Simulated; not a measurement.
# KNb4O6, a composed functional: a self-consistent calculation at fixed positions

Program: an electronic-structure code (development build), plane waves with its own PAW datasets. The cell is strained, with displaced atoms. It was generated, and needn't be a real material.

## Input

Lengths are in Å, energies in eV and positions fractional. Keys for the starting density, mixing and convergence are left out.

```yaml
crystal:
  lattice:
    - [4.243851, -0.018081, -0.046161]
    - [-0.018081, 4.140255, -0.098706]
    - [-0.092063, -0.196859, 8.244814]
  atoms:
    - { symbol: K, position: [0.024151, 0.928626, 0.999704] }
    - { symbol: Nb, position: [0.995548, 0.516148, 0.493208] }
    - { symbol: Nb, position: [0.486369, 0.999596, 0.502647] }
    - { symbol: Nb, position: [0.518999, 0.489436, 0.246985] }
    - { symbol: Nb, position: [0.50431, 0.470683, 0.759888] }
    - { symbol: O, position: [0.517006, 0.515367, 0.007774] }
    - { symbol: O, position: [0.530531, 0.060869, 0.243742] }
    - { symbol: O, position: [0.942294, 0.49363, 0.243355] }
    - { symbol: O, position: [0.511513, 0.000242, 0.773301] }
    - { symbol: O, position: [0.99887, 0.493182, 0.728428] }
    - { symbol: O, position: [0.041292, 0.961612, 0.488686] }
kpoints:
  mp_grid: { grid: [4, 4, 3], shift: [0.5, 0.5, 0.0] }
magnetization:
  spin_polarized: false
scf:
  occupations: { method: cold, width: 0.0231 }
  lower_state_search: "off"
hamiltonian:
  pseudopotentials: { kind: paw }
  xc: { exchange: slater, correlation: lda }
basis:
  ecutwfc: 420
```

## Result

- Free energy: -22606.6003 eV per cell, -2055.1455 eV per atom (its zero depends on the PAW datasets)
- Energy extrapolated to zero smearing: -22606.6003 eV per cell
- Valence electrons: 97
- k-points at the start of the run: 24
- Spin: not polarised

Electrons near each atom are the smooth valence density's integral over a sphere (radii in Å: K 1.40, Nb 1.40, O 0.95). The spheres may overlap, only waves up to 11 Å⁻¹ are summed, and the values aren't ionic charges.

| Atom | Electrons |
|---|---|
| K 1 | 7.88 |
| Nb 2 | 12.17 |
| Nb 3 | 11.81 |
| Nb 4 | 12.48 |
| Nb 5 | 11.63 |
| O 6 | 5.69 |
| O 7 | 5.81 |
| O 8 | 5.82 |
| O 9 | 5.69 |
| O 10 | 5.74 |
| O 11 | 5.88 |

Long-wave Fourier components of the smooth valence density, as its integral over the cell times exp(-iG·r), in electrons:

| h k l | d, Å | Re | Im |
|---|---|---|---|
| 0 0 1 | 8.236 | -13.8 | -1.11 |
| 1 0 0 | 4.243 | -12.2 | 2.34 |
| 0 1 0 | 4.137 | -12.6 | 0.85 |
| 0 0 2 | 4.118 | -3.01 | 0.73 |
| 1 0 -1 | 3.807 | -8.76 | 1.97 |
| 0 1 -1 | 3.770 | -2.65 | -0.06 |
| 1 0 1 | 3.738 | -2.53 | 1.25 |
| 0 1 1 | 3.628 | -4.09 | 1.78 |
| 0 1 -2 | 2.991 | 18.0 | 5.90 |
| 1 0 -2 | 2.989 | 17.5 | -4.40 |
| 1 -1 0 | 2.976 | -5.05 | -10.9 |
| 1 1 0 | 2.948 | -3.06 | 1.85 |
| 1 0 2 | 2.923 | 17.7 | -6.69 |
| 0 1 2 | 2.851 | 16.4 | 9.98 |

This state isn't known to be the ground state.
